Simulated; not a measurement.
# Al2H5, B3LYP: a self-consistent calculation at fixed positions

Program: an electronic-structure code (development build), plane waves with its own PAW datasets. The cell is a crystal's, with a point defect. It was generated, and needn't be a real material.

## Input

Lengths are in Å, energies in eV and positions fractional. Keys for the starting density, mixing and convergence are left out.

```yaml
crystal:
  lattice:
    - [4.181866, 0.002962, 0.014069]
    - [-2.088368, 3.678195, 0.079637]
    - [-2.077604, 1.313816, 3.827863]
  atoms:
    - { symbol: Al, position: [0.02129, 0.001758, 0.005695] }
    - { symbol: Al, position: [0.501764, 0.503127, 0.505055] }
    - { symbol: H, position: [0.876364, 0.75472, 0.752399] }
    - { symbol: H, position: [0.270375, 0.385776, 0.759216] }
    - { symbol: H, position: [0.11611, 0.245746, 0.254447] }
    - { symbol: H, position: [0.740001, 0.619698, 0.249232] }
    - { symbol: H, position: [0.373654, 0.904878, 0.23862] }
kpoints:
  mp_grid: { grid: [3, 3, 3], shift: [0, 0, 0] }
magnetization:
  spin_polarized: false
scf:
  occupations: { method: fermi_dirac, width: 0.0505 }
hamiltonian:
  pseudopotentials: { kind: paw }
  xc: b3lyp
basis:
  ecutwfc: 420
```

## Result

The hybrid ran on the mesh above. Its free energy and density were then corrected to a 5×5×5 mesh, by adding the change that a BLYP run showed between the two meshes.

- Free energy: -1161.4000 eV per cell, -165.9143 eV per atom (its zero depends on the PAW datasets)
- Valence electrons: 11
- k-points at the start of the run: 14
- Spin: not polarised

Electrons near each atom are the smooth valence density's integral over a sphere (radii in Å: Al 1.40, H 0.66). The spheres may overlap, only waves up to 11 Å⁻¹ are summed, and the values aren't ionic charges.

| Atom | Electrons |
|---|---|
| Al 1 | 2.77 |
| Al 2 | 2.60 |
| H 3 | 0.78 |
| H 4 | 0.82 |
| H 5 | 0.77 |
| H 6 | 0.79 |
| H 7 | 0.83 |

Long-wave Fourier components of the smooth valence density, as its integral over the cell times exp(-iG·r), in electrons:

| h k l | d, Å | Re | Im |
|---|---|---|---|
| 0 0 1 | 3.803 | 0.11 | -0.82 |
| 1 0 0 | 3.494 | 0.48 | -0.63 |
| 1 -1 -1 | 3.479 | 0.09 | -0.93 |
| 0 1 0 | 3.453 | -0.48 | 0.47 |
| 0 1 1 | 3.158 | 1.12 | -0.67 |
| 1 -1 0 | 3.041 | 2.48 | -0.21 |
| 1 0 -1 | 3.027 | 1.04 | -0.58 |
| 1 0 1 | 2.276 | -0.14 | 0.32 |
| 1 -1 -2 | 2.263 | -1.15 | -0.08 |
| 0 1 -1 | 2.204 | -0.01 | 0.60 |
| 1 1 0 | 2.116 | -1.66 | -0.57 |
| 1 -2 -1 | 2.114 | -1.14 | -0.60 |
| 2 -1 -1 | 2.091 | -1.52 | 0.38 |
| 0 1 2 | 1.981 | 0.41 | -0.46 |

This state isn't known to be the ground state.
